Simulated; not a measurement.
# Y4O4S4, a composed functional: a self-consistent calculation at fixed positions

Program: an electronic-structure code (development build), plane waves with its own PAW datasets. The cell is a known structure type with other elements put in, then strained and with its atoms displaced. It was generated, and needn't be a real material.

## Input

Lengths are in Å, energies in eV and positions fractional. Keys for the starting density, mixing and convergence are left out.

```yaml
crystal:
  lattice:
    - [6.278099, -0.081061, -0.132749]
    - [-0.081061, 5.936112, 0.090639]
    - [-0.132749, 0.090639, 6.14922]
  atoms:
    - { symbol: "Y", position: [0.340263, 0.286187, 0.290078] }
    - { symbol: "Y", position: [0.221068, 0.747819, 0.809743] }
    - { symbol: "Y", position: [0.817973, 0.159332, 0.68645] }
    - { symbol: "Y", position: [0.694337, 0.811595, 0.186096] }
    - { symbol: O, position: [0.925052, 0.935312, 0.917701] }
    - { symbol: O, position: [0.560438, 0.062602, 0.417789] }
    - { symbol: O, position: [0.435411, 0.565176, 0.059408] }
    - { symbol: O, position: [0.106331, 0.45153, 0.552259] }
    - { symbol: S, position: [0.580966, 0.618498, 0.564095] }
    - { symbol: S, position: [0.893789, 0.41118, 0.059129] }
    - { symbol: S, position: [0.076749, 0.970856, 0.387456] }
    - { symbol: S, position: [0.399579, 0.106387, 0.950551] }
kpoints:
  mp_grid: { grid: [3, 3, 3], shift: [0.0, 0.5, 0.0] }
magnetization:
  spin_polarized: false
scf:
  occupations: { method: gaussian, width: 0.0195 }
  lower_state_search: "off"
hamiltonian:
  pseudopotentials: { kind: paw }
  xc:
    exchange: { pbe: { weight: 1.0, kappa: 0.725, mu: 0.1135 } }
    correlation: lyp
basis:
  ecutwfc: 420
```

## Result

- Free energy: -20892.5979 eV per cell, -1741.0498 eV per atom (its zero depends on the PAW datasets)
- Energy extrapolated to zero smearing: -20892.5951 eV per cell
- Valence electrons: 92
- k-points at the start of the run: 14
- Spin: not polarised

Electrons near each atom are the smooth valence density's integral over a sphere (radii in Å: Y 1.40, O 0.95, S 1.32). The spheres may overlap, only waves up to 11 Å⁻¹ are summed, and the values aren't ionic charges.

| Atom | Electrons |
|---|---|
| Y 1 | 9.21 |
| Y 2 | 8.86 |
| Y 3 | 8.98 |
| Y 4 | 8.91 |
| O 5 | 5.67 |
| O 6 | 5.65 |
| O 7 | 5.60 |
| O 8 | 5.42 |
| S 9 | 5.15 |
| S 10 | 5.08 |
| S 11 | 5.28 |
| S 12 | 5.41 |

Long-wave Fourier components of the smooth valence density, as its integral over the cell times exp(-iG·r), in electrons:

| h k l | d, Å | Re | Im |
|---|---|---|---|
| 1 0 0 | 6.272 | -3.59 | -0.68 |
| 0 0 1 | 6.143 | 1.98 | -2.20 |
| 0 1 0 | 5.933 | 6.64 | 0.10 |
| 1 0 -1 | 4.484 | -1.05 | -12.1 |
| 1 -1 0 | 4.366 | 3.96 | 9.87 |
| 0 1 1 | 4.331 | -3.43 | 10.1 |
| 1 0 1 | 4.299 | 0.11 | 12.3 |
| 1 1 0 | 4.256 | 1.54 | 8.79 |
| 0 1 -1 | 4.207 | 2.84 | 7.74 |
| 1 -1 -1 | 3.647 | 7.83 | 12.8 |
| 1 1 -1 | 3.511 | 4.43 | -20.3 |
| 1 1 1 | 3.486 | 7.01 | 17.3 |
| 1 -1 1 | 3.477 | 1.98 | -18.1 |
| 2 0 0 | 3.136 | -0.28 | 3.99 |

This state isn't known to be the ground state.
